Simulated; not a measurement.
# CuF3K, r2SCAN +U: a self-consistent calculation at fixed positions

Program: an electronic-structure code (development build), plane waves with its own PAW datasets. The cell is a known structure type with other elements put in, at an estimated volume. It was generated, and needn't be a real material.

## Input

Lengths are in Å, energies in eV and positions fractional. Keys for the starting density, mixing and convergence are left out.

```yaml
crystal:
  lattice:
    - [4.05377819, 0.0, 0.0]
    - [0.0, 4.05377819, 0.0]
    - [0.0, 0.0, 4.05377819]
  atoms:
    - { symbol: Cu, position: [0.0, 0.0, 0.0], spin: 1.0 }
    - { symbol: F, position: [0.5, 0.0, 0.0] }
    - { symbol: F, position: [0.0, 0.5, 0.0] }
    - { symbol: F, position: [0.0, 0.0, 0.5] }
    - { symbol: K, position: [0.5, 0.5, 0.5] }
kpoints:
  mp_grid: { grid: [5, 5, 5], shift: [0.5, 0.5, 0.5] }
magnetization:
  spin_polarized: true
scf:
  occupations: { method: fermi_dirac, width: 0.0371 }
hamiltonian:
  pseudopotentials: { kind: paw }
  xc: r2scan
  hubbard:
    projectors: all-electron-ortho-atomic
    sites: [{ species: Cu, l: d, u_eff: 4.76 }]
basis:
  ecutwfc: 500
```

## Result

- Free energy: -10605.3795 eV per cell, -2121.0759 eV per atom (its zero depends on the PAW datasets)
- Energy extrapolated to zero smearing: -10605.3795 eV per cell
- Valence electrons: 49
- k-points at the start of the run: 63 (the crystal's symmetry wasn't imposed)
- Spin: collinear
- Total spin moment of the cell: about 1.0 μB

Electrons near each atom are the smooth valence density's integral over a sphere (radii in Å: Cu 1.40, F 0.96, K 1.40). The spheres may overlap, only waves up to 11 Å⁻¹ are summed, and the values aren't ionic charges. The spin moments are the program's own, from other spheres that don't overlap.

| Atom | Electrons | Spin moment, μB |
|---|---|---|
| Cu 1 | 18.56 | 0.88 |
| F 2 | 6.75 | 0.07 |
| F 3 | 6.76 | 0.02 |
| F 4 | 6.76 | 0.02 |
| K 5 | 7.86 | 0.00 |

Eigenvalues of the Hubbard occupation matrices (spin up; spin down):

- Cu 1 3d: 0.99 0.99 1.00 1.00 1.00; 0.13 0.99 1.00 1.00 1.00

Long-wave Fourier components of the smooth valence density, as the integral over the cell of the density times exp(-iG·r), in electrons:

| h k l | d, Å | Re | Im |
|---|---|---|---|
| 0 0 1 | 4.054 | 15.8 | 0.00 |
| 0 1 0 | 4.054 | 15.8 | 0.00 |
| 1 0 0 | 4.054 | 15.9 | 0.00 |
| 0 1 1 | 2.866 | 13.4 | 0.00 |
| 0 1 -1 | 2.866 | 13.4 | 0.00 |
| 1 0 1 | 2.866 | 13.5 | 0.00 |
| 1 0 -1 | 2.866 | 13.5 | 0.00 |
| 1 1 0 | 2.866 | 13.5 | 0.00 |
| 1 -1 0 | 2.866 | 13.5 | 0.00 |
| 1 1 1 | 2.340 | -5.17 | 0.00 |
| 1 1 -1 | 2.340 | -5.17 | 0.00 |
| 1 -1 1 | 2.340 | -5.17 | 0.00 |
| 1 -1 -1 | 2.340 | -5.17 | 0.00 |
| 0 0 2 | 2.027 | 26.6 | 0.00 |

This state isn't known to be the ground state.
